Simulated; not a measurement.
# Hg8I4O4, PBE: a self-consistent calculation at fixed positions

Program: an electronic-structure code (development build), plane waves with its own PAW datasets. The cell matches entry 9015189 of the Crystallography Open Database, at 1.004 times its volume per atom.

## Input

Lengths are in Å, energies in eV and positions fractional. Keys for the starting density, mixing and convergence are left out.

```yaml
crystal:
  lattice:
    - [0.0, 6.989368, 0.0]
    - [8.81205, -3.494684, 0.0]
    - [1.350186, 0.0, -6.571768]
  atoms:
    - { symbol: Hg, position: [0.76004, 0.85326, 0.77805] }
    - { symbol: Hg, position: [0.90678, 0.14674, 0.72195] }
    - { symbol: Hg, position: [0.23996, 0.14674, 0.22195] }
    - { symbol: Hg, position: [0.09322, 0.85326, 0.27805] }
    - { symbol: Hg, position: [0.34078, 0.4898, 0.78933] }
    - { symbol: Hg, position: [0.85098, 0.5102, 0.71067] }
    - { symbol: Hg, position: [0.65922, 0.5102, 0.21067] }
    - { symbol: Hg, position: [0.14902, 0.4898, 0.28933] }
    - { symbol: I, position: [0.4464, 0.22788, 0.67677] }
    - { symbol: I, position: [0.21852, 0.77212, 0.82323] }
    - { symbol: I, position: [0.5536, 0.77212, 0.32323] }
    - { symbol: I, position: [0.78148, 0.22788, 0.17677] }
    - { symbol: O, position: [0.6605, 0.6056, 0.8411] }
    - { symbol: O, position: [0.0549, 0.3944, 0.6589] }
    - { symbol: O, position: [0.3395, 0.3944, 0.1589] }
    - { symbol: O, position: [0.9451, 0.6056, 0.3411] }
kpoints:
  mp_grid: { grid: [3, 2, 3], shift: [0.5, 0.5, 0.5] }
magnetization:
  spin_polarized: false
scf:
  occupations: { method: fermi_dirac }
  lower_state_search: "off"
hamiltonian:
  pseudopotentials: { kind: paw }
  xc: pbe
basis:
  ecutwfc: 420
```

## Result

- Free energy: -142823.2667 eV per cell, -8926.4542 eV per atom (its zero depends on the PAW datasets)
- Energy extrapolated to zero smearing: -142823.2661 eV per cell
- Valence electrons: 252
- k-points at the start of the run: 9
- Spin: not polarised

Electrons near each atom are the smooth valence density's integral over a sphere (radii in Å: Hg 1.40, I 1.40, O 0.95). The spheres may overlap, only waves up to 11 Å⁻¹ are summed, and the values aren't ionic charges.

| Atom | Electrons |
|---|---|
| Hg 1 | 18.58 |
| Hg 2 | 18.58 |
| Hg 3 | 18.58 |
| Hg 4 | 18.58 |
| Hg 5 | 18.56 |
| Hg 6 | 18.56 |
| Hg 7 | 18.56 |
| Hg 8 | 18.56 |
| I 9 | 15.07 |
| I 10 | 15.07 |
| I 11 | 15.07 |
| I 12 | 15.07 |
| O 13 | 5.59 |
| O 14 | 5.59 |
| O 15 | 5.59 |
| O 16 | 5.59 |

Long-wave Fourier components of the smooth valence density, as its integral over the cell times exp(-iG·r), in electrons:

| h k l | d, Å | Re | Im |
|---|---|---|---|
| 0 1 0 | 8.632 | -38.9 | 0.00 |
| 1 0 0 | 6.479 | 16.0 | 0.00 |
| 1 -1 0 | 6.479 | 16.0 | 0.00 |
| 1 0 1 | 4.798 | -29.6 | 0.00 |
| 1 -1 -1 | 4.798 | 29.6 | 0.00 |
| 1 0 -1 | 4.449 | 12.8 | 0.00 |
| 1 -1 1 | 4.449 | -12.8 | 0.00 |
| 1 1 0 | 4.442 | 4.15 | 0.00 |
| 1 -2 0 | 4.442 | 4.15 | 0.00 |
| 0 2 0 | 4.316 | 0.62 | 0.00 |
| 1 1 1 | 3.978 | -2.81 | 0.00 |
| 1 -2 -1 | 3.978 | 2.81 | 0.00 |
| 2 -1 0 | 3.495 | -35.4 | 0.00 |
| 1 1 -1 | 3.441 | 39.0 | 0.00 |

This state isn't known to be the ground state.
